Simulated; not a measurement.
# YPd, r2SCAN: a self-consistent calculation at fixed positions

Program: an electronic-structure code (development build), plane waves with its own PAW datasets. The cell is a known structure type with other elements put in, at an estimated volume. It was generated, and needn't be a real material.

## Input

Lengths are in Å, energies in eV and positions fractional. Keys for the starting density, mixing and convergence are left out.

```yaml
crystal:
  lattice:
    - [3.504101, 0.0, 0.0]
    - [0.0, 3.504101, 0.0]
    - [0.0, 0.0, 3.504101]
  atoms:
    - { symbol: "Y", position: [0.0, 0.0, 0.0] }
    - { symbol: Pd, position: [0.5, 0.5, 0.5] }
kpoints:
  mp_grid: { grid: [5, 5, 5], shift: [0.0, 0.0, 0.0] }
magnetization:
  spin_polarized: false
scf:
  occupations: { method: cold, width: 0.2647 }
  lower_state_search: "off"
hamiltonian:
  pseudopotentials: { kind: paw }
  xc: r2scan
basis:
  ecutwfc: 500
```

## Result

- Free energy: -10847.1729 eV per cell, -5423.5864 eV per atom (its zero depends on the PAW datasets)
- Energy extrapolated to zero smearing: -10847.1706 eV per cell
- Valence electrons: 29
- k-points at the start of the run: 10
- Spin: not polarised

Electrons near each atom are the smooth valence density's integral over a sphere (radii in Å: Y 1.40, Pd 1.40). The spheres may overlap, only waves up to 11 Å⁻¹ are summed, and the values aren't ionic charges.

| Atom | Electrons |
|---|---|
| Y 1 | 8.87 |
| Pd 2 | 17.36 |

Long-wave Fourier components of the smooth valence density, as the integral over the cell of the density times exp(-iG·r), in electrons:

| h k l | d, Å | Re | Im |
|---|---|---|---|
| 0 0 1 | 3.504 | -6.94 | 0.00 |
| 0 1 0 | 3.504 | -6.94 | 0.00 |
| 1 0 0 | 3.504 | -6.94 | 0.00 |
| 0 1 1 | 2.478 | 13.8 | 0.00 |
| 0 1 -1 | 2.478 | 13.8 | 0.00 |
| 1 0 1 | 2.478 | 13.8 | 0.00 |
| 1 0 -1 | 2.478 | 13.8 | 0.00 |
| 1 1 0 | 2.478 | 13.8 | 0.00 |
| 1 -1 0 | 2.478 | 13.8 | 0.00 |
| 1 1 1 | 2.023 | -4.47 | 0.00 |
| 1 1 -1 | 2.023 | -4.47 | 0.00 |
| 1 -1 1 | 2.023 | -4.47 | 0.00 |
| 1 -1 -1 | 2.023 | -4.47 | 0.00 |
| 0 0 2 | 1.752 | 7.95 | 0.00 |

This state isn't known to be the ground state.
